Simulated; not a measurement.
# YbSe, PBE: a self-consistent calculation at fixed positions

Program: an electronic-structure code (development build), plane waves with its own PAW datasets. The cell is strained, with displaced atoms. It was generated, and needn't be a real material.

## Input

Lengths are in Å, energies in eV and positions fractional. Keys for the starting density, mixing and convergence are left out.

```yaml
crystal:
  lattice:
    - [-0.021258, 2.872812, 2.849086]
    - [2.803742, -0.017148, 2.844976]
    - [2.841477, 2.906438, -0.054884]
  atoms:
    - { symbol: Yb, position: [0.012219, 0.992153, 0.001588], spin: 1.0 }
    - { symbol: Se, position: [0.514214, 0.502583, 0.476312] }
kpoints:
  mp_grid: { grid: [5, 5, 5], shift: [0.0, 0.0, 0.0] }
magnetization:
  spin_polarized: true
scf:
  occupations: { method: tetrahedron }
hamiltonian:
  pseudopotentials: { kind: paw }
  xc: pbe
basis:
  ecutwfc: 420
```

## Result

- Free energy: -19267.8976 eV per cell, -9633.9488 eV per atom (its zero depends on the PAW datasets)
- Valence electrons: 40
- k-points at the start of the run: 63
- Spin: collinear, with every site's spin moment under 0.01 μB

Electrons near each atom are the smooth valence density's integral over a sphere (radii in Å: Yb 1.40, Se 1.40). The spheres may overlap, only waves up to 11 Å⁻¹ are summed, and the values aren't ionic charges.

| Atom | Electrons |
|---|---|
| Yb 1 | 22.09 |
| Se 2 | 15.22 |

Long-wave Fourier components of the smooth valence density, as its integral over the cell times exp(-iG·r), in electrons:

| h k l | d, Å | Re | Im |
|---|---|---|---|
| 0 0 1 | 3.361 | 5.93 | -1.93 |
| 1 0 0 | 3.309 | 5.76 | -0.29 |
| 0 1 0 | 3.301 | 5.74 | 1.05 |
| 1 1 1 | 3.276 | 5.75 | -1.15 |
| 1 0 1 | 2.898 | 26.8 | -0.76 |
| 1 1 0 | 2.874 | 26.6 | -1.56 |
| 0 1 1 | 2.833 | 26.3 | 2.02 |
| 0 1 -1 | 2.059 | 20.2 | -0.59 |
| 1 0 -1 | 2.038 | 19.8 | -2.68 |
| 1 1 2 | 2.031 | 19.9 | 0.93 |
| 2 1 1 | 2.023 | 19.9 | -1.74 |
| 1 -1 0 | 2.020 | 19.8 | -2.09 |
| 1 2 1 | 1.997 | 19.6 | 0.35 |
| 1 0 2 | 1.757 | 3.61 | -2.38 |

This state isn't known to be the ground state.
